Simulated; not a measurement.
# Si4Ir3Ca3, r2SCAN with spin-orbit coupling: a self-consistent calculation at fixed positions

Program: an electronic-structure code (development build), plane waves with its own PAW datasets. The cell is a crystal's, with a point defect. It was generated, and needn't be a real material.

## Input

Lengths are in Å, energies in eV and positions fractional. Keys for the starting density, mixing and convergence are left out.

```yaml
crystal:
  lattice:
    - [-3.728542, 3.712399, 3.757248]
    - [3.76202, -3.713749, 3.792076]
    - [3.806299, 3.791506, -3.758598]
  atoms:
    - { symbol: Si, position: [0.623409, 0.648267, 0.629151] }
    - { symbol: Si, position: [0.396144, 0.97704, 0.987961] }
    - { symbol: Si, position: [0.982574, 0.968012, 0.340703] }
    - { symbol: Si, position: [0.001065, 0.391629, 0.00472] }
    - { symbol: Ir, position: [0.243856, 0.28766, 0.26929] }
    - { symbol: Ir, position: [0.997097, 0.008697, 0.766938] }
    - { symbol: Ir, position: [0.970593, 0.698124, 0.996663] }
    - { symbol: Ca, position: [0.98417, 0.496057, 0.506866] }
    - { symbol: Ca, position: [0.544917, 0.010959, 0.52593] }
    - { symbol: Ca, position: [0.543899, 0.528954, 0.035115] }
kpoints:
  mp_grid: { grid: [4, 4, 4], shift: [0.0, 0.0, 0.0] }
magnetization:
  noncollinear: true
  spin_orbit: true
scf:
  occupations: { method: fermi_dirac }
hamiltonian:
  pseudopotentials: { kind: paw_fr }
  xc: r2scan
basis:
  ecutwfc: 500
```

## Result

- Free energy: -43795.4577 eV per cell, -4379.5458 eV per atom (its zero depends on the PAW datasets)
- Energy extrapolated to zero smearing: -43795.3888 eV per cell
- Valence electrons: 97
- k-points at the start of the run: 36
- Spin: spinor wavefunctions, with every site's spin moment under 0.01 μB

Electrons near each atom are the smooth valence density's integral over a sphere (radii in Å: Si 1.40, Ir 1.40, Ca 1.40). The spheres may overlap, only waves up to 11 Å⁻¹ are summed, and the values aren't ionic charges.

| Atom | Electrons |
|---|---|
| Si 1 | 3.53 |
| Si 2 | 3.05 |
| Si 3 | 3.43 |
| Si 4 | 4.13 |
| Ir 5 | 16.05 |
| Ir 6 | 16.08 |
| Ir 7 | 16.35 |
| Ca 8 | 8.44 |
| Ca 9 | 8.47 |
| Ca 10 | 8.51 |

Long-wave Fourier components of the smooth valence density, as its integral over the cell times exp(-iG·r), in electrons:

| h k l | d, Å | Re | Im |
|---|---|---|---|
| 0 0 1 | 5.384 | 8.19 | 0.02 |
| 0 1 0 | 5.368 | 0.11 | 0.98 |
| 0 1 -1 | 5.323 | 4.18 | -2.75 |
| 1 0 -1 | 5.321 | 23.5 | -10.3 |
| 1 0 0 | 5.320 | 22.8 | -5.66 |
| 1 -1 0 | 5.274 | 19.0 | -8.16 |
| 1 -1 -1 | 3.783 | 10.2 | -10.9 |
| 1 1 -1 | 3.775 | 8.31 | -15.0 |
| 1 -1 1 | 3.751 | 14.4 | -16.2 |
| 0 1 1 | 3.114 | -17.2 | 24.4 |
| 1 1 0 | 3.099 | -11.8 | 7.24 |
| 1 0 -2 | 3.096 | -9.60 | 6.54 |
| 1 0 1 | 3.096 | -5.26 | 10.4 |
| 0 1 -2 | 3.088 | -19.8 | 15.3 |

This state isn't known to be the ground state.
